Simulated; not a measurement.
# NaO3, r2SCAN: a self-consistent calculation at fixed positions

Program: an electronic-structure code (development build), plane waves with its own PAW datasets. The cell is a known structure type with other elements put in, at an estimated volume. It was generated, and needn't be a real material.

## Input

Lengths are in Å, energies in eV and positions fractional. Keys for the starting density, mixing and convergence are left out.

```yaml
crystal:
  lattice:
    - [1.176142, -1.467009, -3.008688]
    - [-1.176142, 3.347288, 0.0]
    - [4.175106, 1.467009, 3.008688]
  atoms:
    - { symbol: Na, position: [0.0, 0.0, 0.0] }
    - { symbol: O, position: [0.0, 0.5, 0.5] }
    - { symbol: O, position: [0.846, 0.423, 0.269] }
    - { symbol: O, position: [0.154, 0.577, 0.731] }
kpoints:
  mp_grid: { grid: [6, 6, 4], shift: [0.5, 0.0, 0.0] }
magnetization:
  spin_polarized: false
scf:
  occupations: { method: gaussian, width: 0.015 }
  lower_state_search: "off"
hamiltonian:
  pseudopotentials: { kind: paw }
  xc: r2scan
basis:
  ecutwfc: 500
```

## Result

- Free energy: -3181.4961 eV per cell, -795.3740 eV per atom (its zero depends on the PAW datasets)
- Energy extrapolated to zero smearing: -3181.4956 eV per cell
- Valence electrons: 27
- k-points at the start of the run: 45
- Spin: not polarised

Electrons near each atom are the smooth valence density's integral over a sphere (radii in Å: Na 1.40, O 0.95). The spheres may overlap, only waves up to 11 Å⁻¹ are summed, and the values aren't ionic charges.

| Atom | Electrons |
|---|---|
| Na 1 | 8.35 |
| O 2 | 7.12 |
| O 3 | 6.35 |
| O 4 | 6.35 |

Long-wave Fourier components of the smooth valence density, as the integral over the cell of the density times exp(-iG·r), in electrons:

| h k l | d, Å | Re | Im |
|---|---|---|---|
| 0 0 1 | 4.944 | 1.49 | 0.00 |
| 0 1 0 | 3.009 | -5.27 | 0.00 |
| 1 0 -1 | 3.009 | -5.27 | 0.00 |
| 1 -1 0 | 3.009 | -5.27 | 0.00 |
| 0 1 -1 | 2.839 | 15.3 | 0.00 |
| 1 0 0 | 2.839 | 15.3 | 0.00 |
| 1 -1 -1 | 2.839 | 15.3 | 0.00 |
| 0 0 2 | 2.472 | 2.09 | 0.00 |
| 0 1 1 | 2.366 | 6.77 | 0.00 |
| 1 0 -2 | 2.366 | 6.77 | 0.00 |
| 1 -1 1 | 2.366 | 6.77 | 0.00 |
| 0 1 -2 | 2.134 | 7.45 | 0.00 |
| 1 0 1 | 2.134 | 7.45 | 0.00 |
| 1 -1 -2 | 2.134 | 7.45 | 0.00 |

This state isn't known to be the ground state.
